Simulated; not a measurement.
# NbCrF5, r2SCAN: a self-consistent calculation at fixed positions

Program: an electronic-structure code (development build), plane waves with its own PAW datasets. The cell is a crystal's, with a point defect. It was generated, and needn't be a real material.

## Input

Lengths are in Å, energies in eV and positions fractional. Keys for the starting density, mixing and convergence are left out.

```yaml
crystal:
  lattice:
    - [-0.050828, 5.686695, 0.166756]
    - [5.293371, -0.050828, -0.094227]
    - [2.693156, 2.690719, -4.070546]
  atoms:
    - { symbol: Nb, position: [0.001378, 0.995783, 0.012103] }
    - { symbol: Cr, position: [0.494992, 0.481338, 0.013757] }
    - { symbol: F, position: [0.246245, 0.748429, 0.009752] }
    - { symbol: F, position: [0.75645, 0.745288, 0.008756] }
    - { symbol: F, position: [0.76235, 0.252623, 0.001397] }
    - { symbol: F, position: [0.219433, 0.211044, 0.565151] }
    - { symbol: F, position: [0.792596, 0.779103, 0.436951] }
kpoints:
  mp_grid: { grid: [4, 4, 5], shift: [0.0, 0.5, 0.0] }
magnetization:
  spin_polarized: false
scf:
  occupations: { method: fermi_dirac }
  lower_state_search: "off"
hamiltonian:
  pseudopotentials: { kind: paw }
  xc: r2scan
basis:
  ecutwfc: 500
```

## Result

- Free energy: -11994.5672 eV per cell, -1713.5096 eV per atom (its zero depends on the PAW datasets)
- Energy extrapolated to zero smearing: -11994.4050 eV per cell
- Valence electrons: 62
- k-points at the start of the run: 40
- Spin: not polarised

Electrons near each atom are the smooth valence density's integral over a sphere (radii in Å: Nb 1.40, Cr 1.40, F 0.96). The spheres may overlap, only waves up to 11 Å⁻¹ are summed, and the values aren't ionic charges.

| Atom | Electrons |
|---|---|
| Nb 1 | 12.57 |
| Cr 2 | 13.19 |
| F 3 | 6.79 |
| F 4 | 6.80 |
| F 5 | 6.80 |
| F 6 | 6.81 |
| F 7 | 6.86 |

Long-wave Fourier components of the smooth valence density, as its integral over the cell times exp(-iG·r), in electrons:

| h k l | d, Å | Re | Im |
|---|---|---|---|
| 1 0 0 | 4.804 | 1.70 | 5.68 |
| 1 0 1 | 4.543 | 0.92 | 5.97 |
| 0 1 1 | 4.517 | 0.49 | 5.49 |
| 0 1 0 | 4.377 | 0.13 | 5.16 |
| 0 0 1 | 4.099 | 26.7 | -2.26 |
| 1 -1 0 | 3.904 | 25.0 | -2.16 |
| 1 1 1 | 3.838 | 36.7 | -0.32 |
| 1 -1 -1 | 2.926 | 0.55 | 0.68 |
| 2 0 1 | 2.839 | 9.92 | 0.02 |
| 1 1 0 | 2.824 | 10.8 | 1.30 |
| 1 1 2 | 2.781 | 10.3 | -1.26 |
| 1 -1 1 | 2.737 | -0.06 | -1.48 |
| 0 2 1 | 2.645 | 9.06 | 2.17 |
| 1 0 -1 | 2.522 | -7.98 | 4.50 |

This state isn't known to be the ground state.
